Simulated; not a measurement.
# HfC, RPBE: a self-consistent calculation at fixed positions

Program: an electronic-structure code (development build), plane waves with its own PAW datasets. The cell is a slab in vacuum. It was generated, and needn't be a real material.

## Input

Lengths are in Å, energies in eV and positions fractional. Keys for the starting density, mixing and convergence are left out.

```yaml
crystal:
  lattice:
    - [3.205909, 0.0, 0.0]
    - [-0.022085, 3.124748, 0.0]
    - [0.0, 0.0, 17.01554633]
  atoms:
    - { symbol: Hf, position: [0.20916, 0.702729, 0.49954317] }
    - { symbol: C, position: [0.737912, 0.222133, 0.50045683] }
kpoints:
  mp_grid: { grid: [6, 6, 1], shift: [0.0, 0.5, 0.0] }
magnetization:
  spin_polarized: false
scf:
  occupations: { method: fermi_dirac }
  lower_state_search: "off"
hamiltonian:
  pseudopotentials: { kind: paw }
  xc: rpbe
efield:
  axis: 3
  dipole_correction: true
  amplitude: 0.07
basis:
  ecutwfc: 420
```

## Result

- Free energy: -15985.1741 eV per cell, -7992.5871 eV per atom (its zero depends on the PAW datasets)
- Energy extrapolated to zero smearing: -15985.1650 eV per cell
- Valence electrons: 30
- k-points at the start of the run: 18
- Spin: not polarised

Electrons near each atom are the smooth valence density's integral over a sphere (radii in Å: Hf 1.40, C 1.06). The spheres may overlap, only waves up to 11 Å⁻¹ are summed, and the values aren't ionic charges.

| Atom | Electrons |
|---|---|
| Hf 1 | 24.13 |
| C 2 | 3.83 |

Long-wave Fourier components of the smooth valence density, as its integral over the cell times exp(-iG·r), in electrons:

| h k l | d, Å | Re | Im |
|---|---|---|---|
| 0 0 1 | 17.015 | -29.5 | -0.07 |
| 0 0 2 | 8.508 | 28.3 | 0.12 |
| 0 0 3 | 5.672 | -26.4 | -0.17 |
| 0 0 4 | 4.254 | 24.2 | 0.20 |
| 0 0 5 | 3.403 | -21.8 | -0.23 |
| 1 0 0 | 3.206 | 4.35 | -14.6 |
| 1 0 1 | 3.150 | -4.37 | 14.5 |
| 1 0 -1 | 3.150 | -4.26 | 14.5 |
| 0 1 0 | 3.125 | -4.70 | 14.2 |
| 0 1 1 | 3.073 | 4.72 | -14.1 |
| 0 1 -1 | 3.073 | 4.61 | -14.1 |
| 1 0 2 | 3.000 | 4.32 | -14.2 |
| 1 0 -2 | 3.000 | 4.10 | -14.2 |
| 0 1 2 | 2.933 | -4.67 | 13.8 |

This state isn't known to be the ground state.
